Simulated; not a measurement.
# PdNiO2, HSE06: a self-consistent calculation at fixed positions

Program: an electronic-structure code (development build), plane waves with its own PAW datasets. The cell is a known structure type with other elements put in, then strained and with its atoms displaced. It was generated, and needn't be a real material.

## Input

Lengths are in Å, energies in eV and positions fractional. Keys for the starting density, mixing and convergence are left out.

```yaml
crystal:
  lattice:
    - [1.441288, 2.468557, 0.007046]
    - [-1.434815, 2.464819, 0.020691]
    - [-0.030743, -1.610911, 6.018508]
  atoms:
    - { symbol: Pd, position: [0.971214, 0.026079, 0.984947], spin: 1.0 }
    - { symbol: Ni, position: [0.602143, 0.483205, 0.527033], spin: -2.0 }
    - { symbol: O, position: [0.132378, 0.162141, 0.349512], spin: 0.0 }
    - { symbol: O, position: [0.875905, 0.927502, 0.681635], spin: 0.0 }
kpoints:
  mp_grid: { grid: [7, 7, 3], shift: [0, 0, 0] }
magnetization:
  spin_polarized: true
scf:
  occupations: { method: fermi_dirac }
hamiltonian:
  pseudopotentials: { kind: paw }
  xc: hse06
basis:
  ecutwfc: 420
```

## Result

- Free energy: -13944.5586 eV per cell, -3486.1397 eV per atom (its zero depends on the PAW datasets)
- Energy extrapolated to zero smearing: -13944.5475 eV per cell
- Valence electrons: 48
- k-points at the start of the run: 74
- Spin: collinear
- Total spin moment of the cell: about -1.2 μB

Electrons near each atom are the smooth valence density's integral over a sphere (radii in Å: Pd 1.40, Ni 1.38, O 0.95). The spheres may overlap, only waves up to 11 Å⁻¹ are summed, and the values aren't ionic charges. The spin moments are the program's own, from other spheres that don't overlap.

| Atom | Electrons | Spin moment, μB |
|---|---|---|
| Pd 1 | 17.52 | -0.04 |
| Ni 2 | 18.82 | -1.13 |
| O 3 | 5.69 | 0.04 |
| O 4 | 5.92 | 0.00 |

Long-wave Fourier components of the smooth valence density, as its integral over the cell times exp(-iG·r), in electrons:

| h k l | d, Å | Re | Im |
|---|---|---|---|
| 0 0 1 | 6.027 | -6.01 | 4.79 |
| 0 0 2 | 3.014 | 19.8 | -1.40 |
| 1 0 0 | 2.463 | 5.06 | 8.83 |
| 0 1 0 | 2.463 | 2.87 | -4.39 |
| 1 1 -1 | 2.440 | 4.54 | 2.22 |
| 1 0 -1 | 2.400 | 21.9 | -4.45 |
| 1 1 0 | 2.386 | 19.7 | -5.95 |
| 0 1 -1 | 2.385 | 21.9 | 0.53 |
| 0 1 1 | 2.188 | 13.6 | 1.13 |
| 1 0 1 | 2.177 | 9.20 | -5.01 |
| 1 1 -2 | 2.155 | 13.1 | -2.96 |
| 1 0 -2 | 2.052 | -8.39 | 2.07 |
| 1 1 1 | 2.048 | -5.49 | 9.97 |
| 0 1 -2 | 2.033 | -8.20 | -6.72 |

This state isn't known to be the ground state.
